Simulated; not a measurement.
# Sc4Hf2, a composed functional: a self-consistent calculation at fixed positions

Program: an electronic-structure code (development build), plane waves with its own PAW datasets. The cell is a known structure type with other elements put in, at an estimated volume. It was generated, and needn't be a real material.

## Input

Lengths are in Å, energies in eV and positions fractional. Keys for the starting density, mixing and convergence are left out.

```yaml
crystal:
  lattice:
    - [0.0, 3.943077, 3.943077]
    - [3.943077, 0.0, 3.943077]
    - [3.943077, 3.943077, 0.0]
  atoms:
    - { symbol: Sc, position: [0.625, 0.625, 0.625] }
    - { symbol: Sc, position: [0.125, 0.625, 0.625] }
    - { symbol: Sc, position: [0.625, 0.625, 0.125] }
    - { symbol: Sc, position: [0.625, 0.125, 0.625] }
    - { symbol: Hf, position: [0.0, 0.0, 0.0] }
    - { symbol: Hf, position: [0.25, 0.25, 0.25] }
kpoints:
  mp_grid: { grid: [4, 4, 4], shift: [0.0, 0.0, 0.0] }
magnetization:
  spin_polarized: false
scf:
  occupations: { method: fermi_dirac, width: 0.0491 }
  lower_state_search: "off"
hamiltonian:
  pseudopotentials: { kind: paw }
  xc: { exchange: pbe, correlation: lda }
basis:
  ecutwfc: 420
```

## Result

- Free energy: -40238.3337 eV per cell, -6706.3890 eV per atom (its zero depends on the PAW datasets)
- Energy extrapolated to zero smearing: -40238.2788 eV per cell
- Valence electrons: 96
- k-points at the start of the run: 8
- Spin: not polarised

Electrons near each atom are the smooth valence density's integral over a sphere (radii in Å: Sc 1.40, Hf 1.40). The spheres may overlap, only waves up to 11 Å⁻¹ are summed, and the values aren't ionic charges.

| Atom | Electrons |
|---|---|
| Sc 1 | 9.94 |
| Sc 2 | 9.94 |
| Sc 3 | 9.94 |
| Sc 4 | 9.94 |
| Hf 5 | 23.92 |
| Hf 6 | 23.92 |

Long-wave Fourier components of the smooth valence density, as its integral over the cell times exp(-iG·r), in electrons:

| h k l | d, Å | Re | Im |
|---|---|---|---|
| 0 0 1 | 4.553 | 9.52 | -9.52 |
| 0 1 0 | 4.553 | 9.52 | -9.52 |
| 1 0 0 | 4.553 | 9.52 | -9.52 |
| 1 1 1 | 4.553 | 9.52 | 9.52 |
| 0 1 -1 | 2.788 | 33.1 | 0.00 |
| 1 0 -1 | 2.788 | 33.1 | 0.00 |
| 1 1 2 | 2.788 | 33.1 | 0.00 |
| 1 2 1 | 2.788 | 33.1 | 0.00 |
| 1 -1 0 | 2.788 | 33.1 | 0.00 |
| 2 1 1 | 2.788 | 33.1 | 0.00 |
| 0 1 2 | 2.378 | 21.6 | 21.6 |
| 0 2 1 | 2.378 | 21.6 | 21.6 |
| 1 0 2 | 2.378 | 21.6 | 21.6 |
| 1 1 -1 | 2.378 | 21.6 | -21.6 |

This state isn't known to be the ground state.
